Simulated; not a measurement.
# Ir5Ce, PBE: a self-consistent calculation at fixed positions

Program: an electronic-structure code (development build), plane waves with its own PAW datasets. The cell is strained, with displaced atoms. It was generated, and needn't be a real material.

## Input

Lengths are in Å, energies in eV and positions fractional. Keys for the starting density, mixing and convergence are left out.

```yaml
crystal:
  lattice:
    - [5.256969, -0.050257, 0.161998]
    - [-2.672008, 4.568962, -0.264327]
    - [0.132739, -0.173455, 4.299064]
  atoms:
    - { symbol: Ir, position: [0.328158, 0.668565, 0.976462] }
    - { symbol: Ir, position: [0.678093, 0.352258, 0.999962] }
    - { symbol: Ce, position: [0.986948, 0.987356, 0.002732] }
    - { symbol: Ir, position: [0.497653, 0.989498, 0.511699] }
    - { symbol: Ir, position: [0.51652, 0.493199, 0.498355] }
    - { symbol: Ir, position: [0.995295, 0.496355, 0.498065] }
kpoints:
  mp_grid: { grid: [4, 4, 4], shift: [0.5, 0.5, 0.5] }
magnetization:
  spin_polarized: false
scf:
  occupations: { method: fermi_dirac }
  lower_state_search: "off"
hamiltonian:
  pseudopotentials: { kind: paw }
  xc: pbe
basis:
  ecutwfc: 420
```

## Result

- Free energy: -66253.5571 eV per cell, -11042.2595 eV per atom (its zero depends on the PAW datasets)
- Energy extrapolated to zero smearing: -66253.4309 eV per cell
- Valence electrons: 97
- k-points at the start of the run: 32
- Spin: not polarised

Electrons near each atom are the smooth valence density's integral over a sphere (radii in Å: Ir 1.40, Ce 1.40). The spheres may overlap, only waves up to 11 Å⁻¹ are summed, and the values aren't ionic charges.

| Atom | Electrons |
|---|---|
| Ir 1 | 16.23 |
| Ir 2 | 16.31 |
| Ce 3 | 9.38 |
| Ir 4 | 16.25 |
| Ir 5 | 16.32 |
| Ir 6 | 16.34 |

Long-wave Fourier components of the smooth valence density, as its integral over the cell times exp(-iG·r), in electrons:

| h k l | d, Å | Re | Im |
|---|---|---|---|
| 1 -1 0 | 4.573 | -19.0 | -1.94 |
| 0 1 0 | 4.532 | -20.1 | 1.58 |
| 1 0 0 | 4.512 | -17.6 | 2.44 |
| 0 0 1 | 4.283 | -5.66 | 2.45 |
| 1 -1 1 | 3.282 | 4.00 | -1.21 |
| 0 1 -1 | 3.245 | 5.70 | 0.94 |
| 1 0 1 | 3.126 | 7.12 | -2.12 |
| 1 0 -1 | 3.087 | 4.24 | 1.05 |
| 0 1 1 | 2.996 | 2.32 | 1.15 |
| 1 -1 -1 | 2.990 | 5.91 | 2.06 |
| 1 -2 0 | 2.636 | 12.0 | 4.18 |
| 2 -1 0 | 2.624 | 12.1 | 2.26 |
| 1 1 0 | 2.601 | 11.5 | -2.57 |
| 1 -2 1 | 2.353 | 24.3 | -0.23 |

This state isn't known to be the ground state.
